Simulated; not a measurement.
# Cu2S4SnFe, r2SCAN: a self-consistent calculation at fixed positions

Program: an electronic-structure code (development build), plane waves with its own PAW datasets. The cell is a slab in vacuum. It was generated, and needn't be a real material.

## Input

Lengths are in Å, energies in eV and positions fractional. Keys for the starting density, mixing and convergence are left out.

```yaml
crystal:
  lattice:
    - [5.553957, 0.0, 0.0]
    - [-0.015396, 5.550082, 0.0]
    - [0.0, 0.0, 13.187804]
  atoms:
    - { symbol: Cu, position: [0.483864, 0.522294, 0.372496], spin: 1.0 }
    - { symbol: Cu, position: [0.981778, 0.529264, 0.140171], spin: 1.0 }
    - { symbol: S, position: [0.286746, 0.282479, 0.026503], spin: 0.0 }
    - { symbol: S, position: [0.750359, 0.707303, 0.0619], spin: 0.0 }
    - { symbol: S, position: [0.750454, 0.254343, 0.269], spin: 0.0 }
    - { symbol: S, position: [0.275401, 0.78645, 0.269344], spin: 0.0 }
    - { symbol: Sn, position: [0.991758, 0.008507, 0.36736], spin: 0.0 }
    - { symbol: Fe, position: [0.502146, 0.958992, 0.166446], spin: 4.0 }
kpoints:
  mp_grid: { grid: [3, 3, 1], shift: [0.0, 0.5, 0.0] }
magnetization:
  spin_polarized: true
scf:
  occupations: { method: fermi_dirac, width: 0.0534 }
hamiltonian:
  pseudopotentials: { kind: paw }
  xc: r2scan
basis:
  ecutwfc: 500
```

## Result

- Free energy: -27406.4958 eV per cell, -3425.8120 eV per atom (its zero depends on the PAW datasets)
- Energy extrapolated to zero smearing: -27406.4815 eV per cell
- Valence electrons: 92
- k-points at the start of the run: 5
- Spin: collinear
- Total spin moment of the cell: about 3.8 μB

Electrons near each atom are the smooth valence density's integral over a sphere (radii in Å: Cu 1.40, S 1.32, Sn 1.40, Fe 1.40). The spheres may overlap, only waves up to 11 Å⁻¹ are summed, and the values aren't ionic charges. The spin moments are the program's own, from other spheres that don't overlap.

| Atom | Electrons | Spin moment, μB |
|---|---|---|
| Cu 1 | 18.14 | 0.02 |
| Cu 2 | 18.68 | 0.11 |
| S 3 | 4.90 | -0.46 |
| S 4 | 5.49 | 0.14 |
| S 5 | 5.39 | 0.05 |
| S 6 | 5.59 | 0.05 |
| Sn 7 | 12.27 | 0.01 |
| Fe 8 | 15.26 | 3.34 |

Long-wave Fourier components of the smooth valence density, as the integral over the cell of the density times exp(-iG·r), in electrons:

| h k l | d, Å | Re | Im |
|---|---|---|---|
| 0 0 1 | 13.188 | 7.51 | -65.7 |
| 0 0 2 | 6.594 | -13.8 | -3.05 |
| 1 0 0 | 5.554 | -4.42 | 1.28 |
| 0 1 0 | 5.550 | -10.3 | 8.44 |
| 1 0 1 | 5.119 | 9.13 | 5.81 |
| 1 0 -1 | 5.119 | 5.21 | -1.72 |
| 0 1 1 | 5.115 | 5.59 | 7.20 |
| 0 1 -1 | 5.115 | -9.56 | -2.80 |
| 0 0 3 | 4.396 | 0.90 | -23.4 |
| 1 0 2 | 4.248 | 7.63 | -11.9 |
| 1 0 -2 | 4.248 | -1.79 | 9.35 |
| 0 1 2 | 4.246 | -0.27 | -3.00 |
| 0 1 -2 | 4.246 | -11.4 | -3.09 |
| 1 -1 0 | 3.931 | -2.45 | 2.11 |

This state isn't known to be the ground state.
